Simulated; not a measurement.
# B2Rb6Ga4, a composed functional: a self-consistent calculation at fixed positions

Program: an electronic-structure code (development build), plane waves with its own PAW datasets. The cell is a known structure type with other elements put in, at an estimated volume. It was generated, and needn't be a real material.

## Input

Lengths are in Å, energies in eV and positions fractional. Keys for the starting density, mixing and convergence are left out.

```yaml
crystal:
  lattice:
    - [4.736932, 4.585875, 0.0]
    - [4.736932, -4.585875, 0.0]
    - [3.282382, 0.0, -8.765138]
  atoms:
    - { symbol: B, position: [0.2147, 0.7853, 0.75] }
    - { symbol: B, position: [0.7853, 0.2147, 0.25] }
    - { symbol: Rb, position: [0.15627, 0.84373, 0.25] }
    - { symbol: Rb, position: [0.84373, 0.15627, 0.75] }
    - { symbol: Ga, position: [0.09941, 0.65795, 0.64484] }
    - { symbol: Ga, position: [0.34205, 0.90059, 0.85516] }
    - { symbol: Ga, position: [0.90059, 0.34205, 0.35516] }
    - { symbol: Ga, position: [0.65795, 0.09941, 0.14484] }
    - { symbol: Rb, position: [0.34199, 0.24225, 0.4823] }
    - { symbol: Rb, position: [0.75775, 0.65801, 0.0177] }
    - { symbol: Rb, position: [0.65801, 0.75775, 0.5177] }
    - { symbol: Rb, position: [0.24225, 0.34199, 0.9823] }
kpoints:
  mp_grid: { grid: [3, 3, 2], shift: [0.0, 0.0, 0.0] }
magnetization:
  spin_polarized: false
scf:
  occupations: { method: fermi_dirac, width: 0.096 }
  lower_state_search: "off"
hamiltonian:
  pseudopotentials: { kind: paw }
  xc: { exchange: { b88: 0.27, rpbe: 0.73 }, correlation: lda }
basis:
  ecutwfc: 420
```

## Result

- Free energy: -35520.1940 eV per cell, -2960.0162 eV per atom (its zero depends on the PAW datasets)
- Energy extrapolated to zero smearing: -35520.0743 eV per cell
- Valence electrons: 112
- k-points at the start of the run: 8
- Spin: not polarised

Electrons near each atom are the smooth valence density's integral over a sphere (radii in Å: B 1.15, Rb 1.40, Ga 1.40). The spheres may overlap, only waves up to 11 Å⁻¹ are summed, and the values aren't ionic charges.

| Atom | Electrons |
|---|---|
| B 1 | 3.29 |
| B 2 | 3.29 |
| Rb 3 | 7.49 |
| Rb 4 | 7.49 |
| Ga 5 | 12.38 |
| Ga 6 | 12.38 |
| Ga 7 | 12.38 |
| Ga 8 | 12.38 |
| Rb 9 | 7.51 |
| Rb 10 | 7.51 |
| Rb 11 | 7.51 |
| Rb 12 | 7.51 |

Long-wave Fourier components of the smooth valence density, as its integral over the cell times exp(-iG·r), in electrons:

| h k l | d, Å | Re | Im |
|---|---|---|---|
| 0 1 0 | 6.377 | 8.41 | 0.00 |
| 1 0 0 | 6.377 | 8.41 | 0.00 |
| 0 1 1 | 5.914 | -8.67 | 0.00 |
| 1 0 1 | 5.914 | 8.67 | 0.00 |
| 0 1 -1 | 4.631 | 30.7 | 0.00 |
| 1 0 -1 | 4.631 | -30.7 | 0.00 |
| 1 -1 0 | 4.586 | -30.5 | 0.00 |
| 1 1 0 | 4.436 | -2.54 | 0.00 |
| 0 0 2 | 4.383 | -3.60 | 0.00 |
| 0 1 2 | 4.130 | -4.47 | 0.00 |
| 1 0 2 | 4.130 | -4.47 | 0.00 |
| 1 -1 1 | 4.063 | 1.88 | 0.00 |
| 1 -1 -1 | 4.063 | -1.88 | 0.00 |
| 1 1 2 | 3.869 | 3.11 | 0.00 |

This state isn't known to be the ground state.
